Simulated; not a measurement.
# F6CrCs2, r2SCAN0: a self-consistent calculation at fixed positions

Program: an electronic-structure code (development build), plane waves with its own PAW datasets. The cell matches entry 1541456 of the Crystallography Open Database, at 1.021 times its volume per atom.

## Input

Lengths are in Å, energies in eV and positions fractional. Keys for the starting density, mixing and convergence are left out.

```yaml
crystal:
  lattice:
    - [0.0, 4.542682, 4.542682]
    - [4.542682, 0.0, 4.542682]
    - [4.542682, 4.542682, 0.0]
  atoms:
    - { symbol: F, position: [0.808, 0.192, 0.192] }
    - { symbol: F, position: [0.192, 0.808, 0.192] }
    - { symbol: F, position: [0.192, 0.808, 0.808] }
    - { symbol: F, position: [0.808, 0.192, 0.808] }
    - { symbol: F, position: [0.192, 0.192, 0.808] }
    - { symbol: F, position: [0.808, 0.808, 0.192] }
    - { symbol: Cr, position: [0.0, 0.0, 0.0] }
    - { symbol: Cs, position: [0.25, 0.25, 0.25] }
    - { symbol: Cs, position: [0.75, 0.75, 0.75] }
kpoints:
  mp_grid: { grid: [2, 2, 2], shift: [0, 0, 0] }
magnetization:
  spin_polarized: false
scf:
  occupations: { method: gaussian, width: 0.0449 }
hamiltonian:
  pseudopotentials: { kind: paw }
  xc: r2scan0
basis:
  ecutwfc: 500
```

## Result

The hybrid ran on the mesh above. Its free energy and density were then corrected to a 4×4×4 mesh, by adding the change that an r2SCAN run showed between the two meshes.

- Free energy: -19614.4927 eV per cell, -2179.3881 eV per atom (its zero depends on the PAW datasets)
- Valence electrons: 74
- k-points at the start of the run: 3
- Spin: not polarised

Electrons near each atom are the smooth valence density's integral over a sphere (radii in Å: F 0.96, Cr 1.40, Cs 1.40). The spheres may overlap, only waves up to 11 Å⁻¹ are summed, and the values aren't ionic charges.

| Atom | Electrons |
|---|---|
| F 1 | 6.81 |
| F 2 | 6.81 |
| F 3 | 6.81 |
| F 4 | 6.81 |
| F 5 | 6.81 |
| F 6 | 6.81 |
| Cr 7 | 16.77 |
| Cs 8 | 6.68 |
| Cs 9 | 6.68 |

Long-wave Fourier components of the smooth valence density, as its integral over the cell times exp(-iG·r), in electrons:

| h k l | d, Å | Re | Im |
|---|---|---|---|
| 0 0 1 | 5.245 | 25.7 | 0.00 |
| 0 1 0 | 5.245 | 25.7 | 0.00 |
| 1 0 0 | 5.245 | 25.7 | 0.00 |
| 1 1 1 | 5.245 | 25.7 | 0.00 |
| 0 1 1 | 4.543 | 16.5 | 0.00 |
| 1 0 1 | 4.543 | 16.5 | 0.00 |
| 1 1 0 | 4.543 | 16.5 | 0.00 |
| 0 1 -1 | 3.212 | 10.6 | 0.00 |
| 1 0 -1 | 3.212 | 10.6 | 0.00 |
| 1 1 2 | 3.212 | 10.6 | 0.00 |
| 1 2 1 | 3.212 | 10.6 | 0.00 |
| 1 -1 0 | 3.212 | 10.6 | 0.00 |
| 2 1 1 | 3.212 | 10.6 | 0.00 |
| 1 1 -1 | 2.739 | 6.68 | 0.00 |

This state isn't known to be the ground state.
